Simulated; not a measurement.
# C2B4Li4P, PBE: a self-consistent calculation at fixed positions

Program: an electronic-structure code (development build), plane waves with its own PAW datasets. The cell is a crystal's, with a point defect. It was generated, and needn't be a real material.

## Input

Lengths are in Å, energies in eV and positions fractional. Keys for the starting density, mixing and convergence are left out.

```yaml
crystal:
  lattice:
    - [4.552166, 0.007496, 0.031889]
    - [0.007496, 4.364049, -0.017218]
    - [0.054746, -0.029559, 7.431498]
  atoms:
    - { symbol: C, position: [0.999034, 0.512034, 0.196663] }
    - { symbol: C, position: [0.49007, 0.035845, 0.769504] }
    - { symbol: B, position: [0.261284, 0.54457, 0.036985] }
    - { symbol: B, position: [0.529947, 0.698733, 0.913326] }
    - { symbol: B, position: [0.758785, 0.514039, 0.058686] }
    - { symbol: B, position: [0.537491, 0.213715, 0.964093] }
    - { symbol: Li, position: [0.030443, 0.993497, 0.475981] }
    - { symbol: Li, position: [0.561501, 0.501602, 0.533514] }
    - { symbol: Li, position: [0.500984, 0.968701, 0.192823] }
    - { symbol: Li, position: [0.000512, 0.456357, 0.78604] }
    - { symbol: P, position: [0.986058, 0.011926, 0.997996] }
kpoints:
  mp_grid: { grid: [4, 4, 3], shift: [0.5, 0.5, 0.5] }
magnetization:
  spin_polarized: false
scf:
  occupations: { method: fermi_dirac }
  lower_state_search: "off"
hamiltonian:
  pseudopotentials: { kind: paw }
  xc: pbe
basis:
  ecutwfc: 420
```

## Result

- Free energy: -2691.6831 eV per cell, -244.6985 eV per atom (its zero depends on the PAW datasets)
- Energy extrapolated to zero smearing: -2691.6171 eV per cell
- Valence electrons: 37
- k-points at the start of the run: 24
- Spin: not polarised

Electrons near each atom are the smooth valence density's integral over a sphere (radii in Å: C 1.06, B 1.15, Li 1.40, P 1.39). The spheres may overlap, only waves up to 11 Å⁻¹ are summed, and the values aren't ionic charges.

| Atom | Electrons |
|---|---|
| C 1 | 3.79 |
| C 2 | 3.53 |
| B 3 | 3.10 |
| B 4 | 3.11 |
| B 5 | 3.42 |
| B 6 | 3.12 |
| Li 7 | 2.34 |
| Li 8 | 2.34 |
| Li 9 | 2.94 |
| Li 10 | 2.83 |
| P 11 | 4.34 |

Long-wave Fourier components of the smooth valence density, as its integral over the cell times exp(-iG·r), in electrons:

| h k l | d, Å | Re | Im |
|---|---|---|---|
| 0 0 1 | 7.431 | 12.2 | 0.94 |
| 1 0 0 | 4.552 | -0.83 | 1.43 |
| 0 1 0 | 4.364 | -1.17 | -0.10 |
| 1 0 1 | 3.907 | -0.64 | -3.38 |
| 1 0 -1 | 3.857 | -0.61 | 4.26 |
| 0 1 -1 | 3.776 | -2.79 | -1.72 |
| 0 1 1 | 3.750 | 0.15 | 2.04 |
| 0 0 2 | 3.715 | 3.14 | -1.46 |
| 1 1 0 | 3.155 | -2.62 | -1.34 |
| 1 -1 0 | 3.145 | -3.31 | -0.85 |
| 1 -1 1 | 2.912 | -4.03 | 1.66 |
| 1 1 1 | 2.909 | -2.95 | 1.02 |
| 1 1 -1 | 2.900 | -3.53 | 0.79 |
| 1 0 2 | 2.899 | 0.37 | 0.82 |

This state isn't known to be the ground state.
